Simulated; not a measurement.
# DySbNi, PBE: a self-consistent calculation at fixed positions

Program: an electronic-structure code (development build), plane waves with its own PAW datasets. The cell is a known structure type with other elements put in, then strained and with its atoms displaced. It was generated, and needn't be a real material.

## Input

Lengths are in Å, energies in eV and positions fractional. Keys for the starting density, mixing and convergence are left out.

```yaml
crystal:
  lattice:
    - [-0.01035, 3.150791, 3.138863]
    - [3.140799, -0.005294, 3.133808]
    - [3.149034, 3.15397, -0.013529]
  atoms:
    - { symbol: Dy, position: [0.425221, 0.547008, 0.563273] }
    - { symbol: Sb, position: [0.008186, 0.936286, 0.967454] }
    - { symbol: Ni, position: [0.209484, 0.362129, 0.224407] }
kpoints:
  mp_grid: { grid: [5, 5, 5], shift: [0.0, 0.0, 0.0] }
magnetization:
  spin_polarized: false
scf:
  occupations: { method: fermi_dirac }
  lower_state_search: "off"
hamiltonian:
  pseudopotentials: { kind: paw }
  xc: pbe
basis:
  ecutwfc: 420
```

## Result

- Free energy: -22925.4946 eV per cell, -7641.8315 eV per atom (its zero depends on the PAW datasets)
- Energy extrapolated to zero smearing: -22925.1140 eV per cell
- Valence electrons: 53
- k-points at the start of the run: 63
- Spin: not polarised

Electrons near each atom are the smooth valence density's integral over a sphere (radii in Å: Dy 1.40, Sb 1.40, Ni 1.38). The spheres may overlap, only waves up to 11 Å⁻¹ are summed, and the values aren't ionic charges.

| Atom | Electrons |
|---|---|
| Dy 1 | 18.23 |
| Sb 2 | 13.63 |
| Ni 3 | 18.15 |

Long-wave Fourier components of the smooth valence density, as its integral over the cell times exp(-iG·r), in electrons:

| h k l | d, Å | Re | Im |
|---|---|---|---|
| 0 0 1 | 3.646 | -0.70 | -6.97 |
| 1 0 0 | 3.641 | 1.23 | -21.4 |
| 0 1 0 | 3.634 | -13.9 | -3.06 |
| 1 1 1 | 3.625 | -1.00 | 22.8 |
| 1 0 1 | 3.155 | 9.50 | -3.31 |
| 0 1 1 | 3.150 | 5.66 | 4.15 |
| 1 1 0 | 3.143 | 9.06 | 11.5 |
| 1 0 -1 | 2.232 | 24.0 | 6.84 |
| 1 -1 0 | 2.230 | 19.5 | 13.3 |
| 0 1 -1 | 2.230 | 23.5 | -6.46 |
| 1 1 2 | 2.228 | 24.0 | -2.59 |
| 2 1 1 | 2.224 | 26.7 | 5.19 |
| 1 2 1 | 2.218 | 18.4 | -9.04 |
| 1 0 2 | 1.904 | -8.09 | 12.9 |

This state isn't known to be the ground state.
